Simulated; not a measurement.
# MnP, PBE +U with spin-orbit coupling: a self-consistent calculation at fixed positions

Program: an electronic-structure code (development build), plane waves with its own PAW datasets. The cell is a known structure type with other elements put in, at an estimated volume. It was generated, and needn't be a real material.

## Input

Lengths are in Å, energies in eV and positions fractional. Keys for the starting density, mixing and convergence are left out.

```yaml
crystal:
  lattice:
    - [0.0, 2.5655109, 2.5655109]
    - [2.5655109, 0.0, 2.5655109]
    - [2.5655109, 2.5655109, 0.0]
  atoms:
    - { symbol: Mn, position: [0.0, 0.0, 0.0] }
    - { symbol: P, position: [0.5, 0.5, 0.5] }
kpoints:
  mp_grid: { grid: [6, 6, 6], shift: [0.0, 0.0, 0.0] }
magnetization:
  noncollinear: true
  spin_orbit: true
scf:
  occupations: { method: fermi_dirac, width: 0.0118 }
hamiltonian:
  pseudopotentials: { kind: paw_fr }
  xc: pbe
  hubbard:
    projectors: all-electron-ortho-atomic
    sites: [{ species: Mn, l: d, u_eff: 3.65 }]
basis:
  ecutwfc: 420
```

## Result

- Free energy: -4650.4797 eV per cell, -2325.2399 eV per atom (its zero depends on the PAW datasets)
- Energy extrapolated to zero smearing: -4650.4792 eV per cell
- Valence electrons: 20
- k-points at the start of the run: 16
- Spin: spinor wavefunctions, with every site's spin moment under 0.01 μB

Electrons near each atom are the smooth valence density's integral over a sphere (radii in Å: Mn 1.40, P 1.39). The spheres may overlap, only waves up to 11 Å⁻¹ are summed, and the values aren't ionic charges.

| Atom | Electrons |
|---|---|
| Mn 1 | 14.23 |
| P 2 | 4.48 |

Eigenvalues of the Hubbard occupation matrices (spin and orbital together):

- Mn 1 3d: 0.09 0.09 0.42 0.42 0.42 0.42 0.97 0.97 0.97 0.97

Long-wave Fourier components of the smooth valence density, as the integral over the cell of the density times exp(-iG·r), in electrons:

| h k l | d, Å | Re | Im |
|---|---|---|---|
| 0 0 1 | 2.962 | 8.57 | 0.00 |
| 0 1 0 | 2.962 | 8.57 | 0.00 |
| 1 0 0 | 2.962 | 8.57 | 0.00 |
| 1 1 1 | 2.962 | 8.57 | 0.00 |
| 0 1 1 | 2.566 | 10.4 | 0.00 |
| 1 0 1 | 2.566 | 10.4 | 0.00 |
| 1 1 0 | 2.566 | 10.4 | 0.00 |
| 1 2 1 | 1.814 | 6.84 | 0.00 |
| 2 1 1 | 1.814 | 6.84 | 0.00 |
| 0 1 -1 | 1.814 | 6.84 | 0.00 |
| 1 0 -1 | 1.814 | 6.84 | 0.00 |
| 1 1 2 | 1.814 | 6.84 | 0.00 |
| 1 -1 0 | 1.814 | 6.84 | 0.00 |
| 1 2 2 | 1.547 | 5.66 | 0.00 |

A later search on this cell and these settings reached a state 1548 meV per atom lower, so the state above isn't the ground state.
